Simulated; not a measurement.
# S2Cr2Er, PBE with spin-orbit coupling: a self-consistent calculation at fixed positions

Program: an electronic-structure code (development build), plane waves with its own PAW datasets. The cell is a known structure type with other elements put in, then strained and with its atoms displaced. It was generated, and needn't be a real material.

## Input

Lengths are in Å, energies in eV and positions fractional. Keys for the starting density, mixing and convergence are left out.

```yaml
crystal:
  lattice:
    - [-0.144866, 3.906308, -0.041952]
    - [4.083951, -0.144866, -0.030433]
    - [2.010179, 1.936738, -5.574366]
  atoms:
    - { symbol: S, position: [0.376622, 0.363929, 0.244465] }
    - { symbol: S, position: [0.627123, 0.630335, 0.748455] }
    - { symbol: Cr, position: [0.759826, 0.253014, 0.495242] }
    - { symbol: Cr, position: [0.256148, 0.757519, 0.497611] }
    - { symbol: Er, position: [0.999912, 0.002375, 0.996927] }
kpoints:
  mp_grid: { grid: [5, 5, 3], shift: [0.5, 0.5, 0.0] }
magnetization:
  noncollinear: true
  spin_orbit: true
scf:
  occupations: { method: fermi_dirac }
hamiltonian:
  pseudopotentials: { kind: paw_fr }
  xc: pbe
basis:
  ecutwfc: 420
```

## Result

- Free energy: -20663.0062 eV per cell, -4132.6012 eV per atom (its zero depends on the PAW datasets)
- Energy extrapolated to zero smearing: -20662.6914 eV per cell
- Valence electrons: 62
- k-points at the start of the run: 38
- Spin: spinor wavefunctions, with every site's spin moment under 0.01 μB

Electrons near each atom are the smooth valence density's integral over a sphere (radii in Å: S 1.32, Cr 1.40, Er 1.40). The spheres may overlap, only waves up to 11 Å⁻¹ are summed, and the values aren't ionic charges.

| Atom | Electrons |
|---|---|
| S 1 | 5.49 |
| S 2 | 5.49 |
| Cr 3 | 13.45 |
| Cr 4 | 13.45 |
| Er 5 | 19.92 |

Long-wave Fourier components of the smooth valence density, as its integral over the cell times exp(-iG·r), in electrons:

| h k l | d, Å | Re | Im |
|---|---|---|---|
| 0 0 1 | 5.537 | -5.50 | -0.18 |
| 0 1 1 | 3.845 | 10.8 | -0.14 |
| 0 1 0 | 3.805 | 12.1 | -0.35 |
| 1 0 1 | 3.702 | 11.3 | 0.28 |
| 1 0 0 | 3.652 | 11.7 | 0.05 |
| 1 -1 0 | 2.925 | 0.85 | 0.39 |
| 0 0 2 | 2.768 | 27.0 | 1.13 |
| 0 1 2 | 2.758 | 17.1 | 0.51 |
| 1 1 1 | 2.720 | 0.49 | 1.27 |
| 0 1 -1 | 2.714 | 16.6 | -0.47 |
| 1 0 2 | 2.710 | 16.4 | 0.63 |
| 1 0 -1 | 2.652 | 15.8 | -0.32 |
| 1 -1 1 | 2.591 | 29.9 | 0.55 |
| 1 -1 -1 | 2.581 | 30.2 | -0.73 |

A later search on this cell and these settings reached a state 286 meV per atom lower, so the state above isn't the ground state. An open f shell has many self-consistent states, and a run often ends in a higher one.
